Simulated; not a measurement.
# MnO4In2, r2SCAN: a self-consistent calculation at fixed positions

Program: an electronic-structure code (development build), plane waves with its own PAW datasets. The cell is a known structure type with other elements put in, at an estimated volume. It was generated, and needn't be a real material.

## Input

Lengths are in Å, energies in eV and positions fractional. Keys for the starting density, mixing and convergence are left out.

```yaml
crystal:
  lattice:
    - [0.0, 4.02526811, 0.0]
    - [4.02526811, 0.0, 0.0]
    - [2.01263406, 2.01263406, -6.14420596]
  atoms:
    - { symbol: Mn, position: [0.0, 0.0, 0.0] }
    - { symbol: O, position: [0.5, 0.0, 0.0] }
    - { symbol: O, position: [0.0, 0.5, 0.0] }
    - { symbol: In, position: [0.3529, 0.3529, 0.2942] }
    - { symbol: In, position: [0.6471, 0.6471, 0.7058] }
    - { symbol: O, position: [0.75, 0.25, 0.5] }
    - { symbol: O, position: [0.25, 0.75, 0.5] }
kpoints:
  mp_grid: { grid: [5, 5, 3], shift: [0.5, 0.5, 0.5] }
magnetization:
  spin_polarized: true
scf:
  occupations: { method: fermi_dirac }
hamiltonian:
  pseudopotentials: { kind: paw }
  xc: r2scan
basis:
  ecutwfc: 500
```

## Result

- Free energy: -17401.1807 eV per cell, -2485.8830 eV per atom (its zero depends on the PAW datasets)
- Energy extrapolated to zero smearing: -17401.1723 eV per cell
- Valence electrons: 65
- k-points at the start of the run: 24
- Spin: collinear
- Total spin moment of the cell: about 4.6 μB

Electrons near each atom are the smooth valence density's integral over a sphere (radii in Å: Mn 1.40, O 0.95, In 1.40). The spheres may overlap, only waves up to 11 Å⁻¹ are summed, and the values aren't ionic charges. The spin moments are the program's own, from other spheres that don't overlap.

| Atom | Electrons | Spin moment, μB |
|---|---|---|
| Mn 1 | 14.43 | 3.77 |
| O 2 | 5.64 | 0.04 |
| O 3 | 5.64 | 0.04 |
| In 4 | 11.08 | 0.00 |
| In 5 | 11.08 | 0.00 |
| O 6 | 5.56 | 0.01 |
| O 7 | 5.56 | 0.01 |

Long-wave Fourier components of the smooth valence density, as its integral over the cell times exp(-iG·r), in electrons:

| h k l | d, Å | Re | Im |
|---|---|---|---|
| 0 0 1 | 6.144 | 7.22 | 0.00 |
| 0 1 0 | 3.825 | 0.80 | 0.00 |
| 0 1 1 | 3.825 | 0.80 | 0.00 |
| 1 0 0 | 3.825 | 0.80 | 0.00 |
| 1 0 1 | 3.825 | 0.80 | 0.00 |
| 0 0 2 | 3.072 | 15.9 | 0.00 |
| 0 1 2 | 2.871 | 23.5 | 0.00 |
| 0 1 -1 | 2.871 | 23.5 | 0.00 |
| 1 0 2 | 2.871 | 23.5 | 0.00 |
| 1 0 -1 | 2.871 | 23.5 | 0.00 |
| 1 1 1 | 2.846 | 6.74 | 0.00 |
| 1 -1 0 | 2.846 | 6.74 | 0.00 |
| 1 1 0 | 2.583 | 5.75 | 0.00 |
| 1 1 2 | 2.583 | 5.75 | 0.00 |

This state isn't known to be the ground state.
